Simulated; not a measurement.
# Pd2CeGa3, PBE: a self-consistent calculation at fixed positions

Program: an electronic-structure code (development build), plane waves with its own PAW datasets. The cell is strained, with displaced atoms. It was generated, and needn't be a real material.

## Input

Lengths are in Å, energies in eV and positions fractional. Keys for the starting density, mixing and convergence are left out.

```yaml
crystal:
  lattice:
    - [5.261727, 0.107321, 0.066302]
    - [-2.537921, 4.804746, -0.037104]
    - [0.052263, -0.003598, 4.198861]
  atoms:
    - { symbol: Pd, position: [0.341333, 0.653374, 0.988157] }
    - { symbol: Pd, position: [0.689964, 0.357106, 0.97185] }
    - { symbol: Ce, position: [0.998615, 0.998284, 0.018344] }
    - { symbol: Ga, position: [0.498547, 0.99636, 0.49731] }
    - { symbol: Ga, position: [0.497029, 0.5116, 0.507216] }
    - { symbol: Ga, position: [0.972804, 0.483782, 0.527155] }
kpoints:
  mp_grid: { grid: [4, 4, 4], shift: [0.5, 0.0, 0.0] }
magnetization:
  spin_polarized: false
scf:
  occupations: { method: fermi_dirac }
  lower_state_search: "off"
hamiltonian:
  pseudopotentials: { kind: paw }
  xc: pbe
basis:
  ecutwfc: 420
```

## Result

- Free energy: -31873.9997 eV per cell, -5312.3333 eV per atom (its zero depends on the PAW datasets)
- Energy extrapolated to zero smearing: -31873.8846 eV per cell
- Valence electrons: 87
- k-points at the start of the run: 32
- Spin: not polarised

Electrons near each atom are the smooth valence density's integral over a sphere (radii in Å: Pd 1.40, Ce 1.40, Ga 1.40). The spheres may overlap, only waves up to 11 Å⁻¹ are summed, and the values aren't ionic charges.

| Atom | Electrons |
|---|---|
| Pd 1 | 17.51 |
| Pd 2 | 17.55 |
| Ce 3 | 9.24 |
| Ga 4 | 12.12 |
| Ga 5 | 12.36 |
| Ga 6 | 12.38 |

Long-wave Fourier components of the smooth valence density, as its integral over the cell times exp(-iG·r), in electrons:

| h k l | d, Å | Re | Im |
|---|---|---|---|
| 0 1 0 | 4.856 | -21.0 | 0.62 |
| 1 0 0 | 4.702 | -16.9 | 2.98 |
| 1 -1 0 | 4.549 | -16.2 | 1.24 |
| 0 0 1 | 4.198 | 3.81 | 4.87 |
| 0 1 -1 | 3.179 | -1.41 | 5.33 |
| 0 1 1 | 3.172 | 0.75 | -3.91 |
| 1 0 1 | 3.165 | 2.04 | -0.87 |
| 1 -1 1 | 3.121 | 4.60 | -2.48 |
| 1 0 -1 | 3.099 | 4.92 | 0.22 |
| 1 -1 -1 | 3.050 | 2.32 | 3.38 |
| 1 1 0 | 2.806 | 17.0 | -5.92 |
| 1 -2 0 | 2.709 | 16.2 | -2.11 |
| 2 -1 0 | 2.629 | 15.7 | -6.36 |
| 0 2 0 | 2.428 | 21.1 | 1.25 |

This state isn't known to be the ground state.
